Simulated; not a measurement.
# LaSn3, PBE with spin-orbit coupling: a self-consistent calculation at fixed positions

Program: an electronic-structure code (development build), plane waves with its own PAW datasets. The cell is a known structure type with other elements put in, then strained and with its atoms displaced. It was generated, and needn't be a real material.

## Input

Lengths are in Å, energies in eV and positions fractional. Keys for the starting density, mixing and convergence are left out.

```yaml
crystal:
  lattice:
    - [4.907528, 0.040656, -0.02133]
    - [0.040656, 4.810503, -0.006832]
    - [-0.02133, -0.006832, 4.879953]
  atoms:
    - { symbol: La, position: [0.99564, 0.958737, 0.034529] }
    - { symbol: Sn, position: [0.975635, 0.512123, 0.493737] }
    - { symbol: Sn, position: [0.469565, 0.982032, 0.533072] }
    - { symbol: Sn, position: [0.480742, 0.517287, 0.997139] }
kpoints:
  mp_grid: { grid: [4, 4, 4], shift: [0.5, 0.0, 0.0] }
magnetization:
  noncollinear: true
  spin_orbit: true
scf:
  occupations: { method: gaussian, width: 0.1877 }
hamiltonian:
  pseudopotentials: { kind: paw_fr }
  xc: pbe
basis:
  ecutwfc: 420
```

## Result

- Free energy: -24336.4665 eV per cell, -6084.1166 eV per atom (its zero depends on the PAW datasets)
- Energy extrapolated to zero smearing: -24336.4406 eV per cell
- Valence electrons: 53
- k-points at the start of the run: 32
- Spin: spinor wavefunctions, with every site's spin moment under 0.01 μB

Electrons near each atom are the smooth valence density's integral over a sphere (radii in Å: La 1.40, Sn 1.40). The spheres may overlap, only waves up to 11 Å⁻¹ are summed, and the values aren't ionic charges.

| Atom | Electrons |
|---|---|
| La 1 | 8.25 |
| Sn 2 | 12.20 |
| Sn 3 | 12.18 |
| Sn 4 | 12.19 |

Long-wave Fourier components of the smooth valence density, as the integral over the cell of the density times exp(-iG·r), in electrons:

| h k l | d, Å | Re | Im |
|---|---|---|---|
| 1 0 0 | 4.907 | -3.74 | -1.57 |
| 0 0 1 | 4.880 | -3.82 | 0.49 |
| 0 1 0 | 4.810 | -4.14 | 5.11 |
| 1 0 -1 | 3.475 | -4.97 | 2.77 |
| 1 1 0 | 3.464 | -3.98 | -1.90 |
| 1 0 1 | 3.445 | -4.06 | -4.09 |
| 0 1 -1 | 3.430 | -4.32 | -0.49 |
| 0 1 1 | 3.421 | -4.14 | 1.57 |
| 1 -1 0 | 3.407 | -4.36 | -1.86 |
| 1 1 -1 | 2.836 | 25.3 | 5.76 |
| 1 1 1 | 2.814 | 26.4 | 2.11 |
| 1 -1 -1 | 2.799 | 25.7 | 5.14 |
| 1 -1 1 | 2.788 | 25.3 | 1.39 |
| 2 0 0 | 2.453 | 21.6 | 6.25 |

This state isn't known to be the ground state.
